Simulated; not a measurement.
# Sc3RhC4, PBE: a self-consistent calculation at fixed positions

Program: an electronic-structure code (development build), plane waves with its own PAW datasets. The cell is a known structure type with other elements put in, at an estimated volume. It was generated, and needn't be a real material.

## Input

Lengths are in Å, energies in eV and positions fractional. Keys for the starting density, mixing and convergence are left out.

```yaml
crystal:
  lattice:
    - [0.0, 4.535338, 0.0]
    - [3.345029, 0.0, 0.0]
    - [1.672515, 2.267669, -6.256144]
  atoms:
    - { symbol: Sc, position: [0.5, 0.0, 0.0] }
    - { symbol: Sc, position: [0.19002, 0.19002, 0.61996] }
    - { symbol: Sc, position: [0.80998, 0.80998, 0.38004] }
    - { symbol: Rh, position: [0.0, 0.5, 0.0] }
    - { symbol: C, position: [0.5298, 0.3708, 0.2584] }
    - { symbol: C, position: [0.2118, 0.3708, 0.2584] }
    - { symbol: C, position: [0.4702, 0.6292, 0.7416] }
    - { symbol: C, position: [0.7882, 0.6292, 0.7416] }
kpoints:
  mp_grid: { grid: [4, 6, 3], shift: [0.0, 0.0, 0.0] }
magnetization:
  spin_polarized: false
scf:
  occupations: { method: fermi_dirac }
  lower_state_search: "off"
hamiltonian:
  pseudopotentials: { kind: paw }
  xc: pbe
basis:
  ecutwfc: 420
```

## Result

- Free energy: -13818.1038 eV per cell, -1727.2630 eV per atom (its zero depends on the PAW datasets)
- Energy extrapolated to zero smearing: -13818.0556 eV per cell
- Valence electrons: 66
- k-points at the start of the run: 38
- Spin: not polarised

Electrons near each atom are the smooth valence density's integral over a sphere (radii in Å: Sc 1.40, Rh 1.40, C 1.06). The spheres may overlap, only waves up to 11 Å⁻¹ are summed, and the values aren't ionic charges.

| Atom | Electrons |
|---|---|
| Sc 1 | 9.89 |
| Sc 2 | 9.80 |
| Sc 3 | 9.80 |
| Rh 4 | 16.51 |
| C 5 | 4.08 |
| C 6 | 4.08 |
| C 7 | 4.08 |
| C 8 | 4.08 |

Long-wave Fourier components of the smooth valence density, as its integral over the cell times exp(-iG·r), in electrons:

| h k l | d, Å | Re | Im |
|---|---|---|---|
| 0 0 1 | 6.256 | 10.1 | 0.00 |
| 1 0 0 | 4.264 | 6.73 | 0.00 |
| 1 0 1 | 4.264 | 6.73 | 0.00 |
| 0 1 0 | 3.232 | -6.54 | 0.00 |
| 0 1 1 | 3.232 | -6.54 | 0.00 |
| 0 0 2 | 3.128 | 8.72 | 0.00 |
| 1 0 2 | 3.070 | -3.31 | 0.00 |
| 1 0 -1 | 3.070 | -3.31 | 0.00 |
| 1 -1 0 | 2.692 | 0.63 | 0.00 |
| 1 1 1 | 2.692 | 0.64 | 0.00 |
| 0 1 2 | 2.610 | -7.64 | 0.00 |
| 0 1 -1 | 2.610 | -7.64 | 0.00 |
| 1 1 0 | 2.473 | -22.0 | 0.00 |
| 1 1 2 | 2.473 | -22.0 | 0.00 |

This state isn't known to be the ground state.
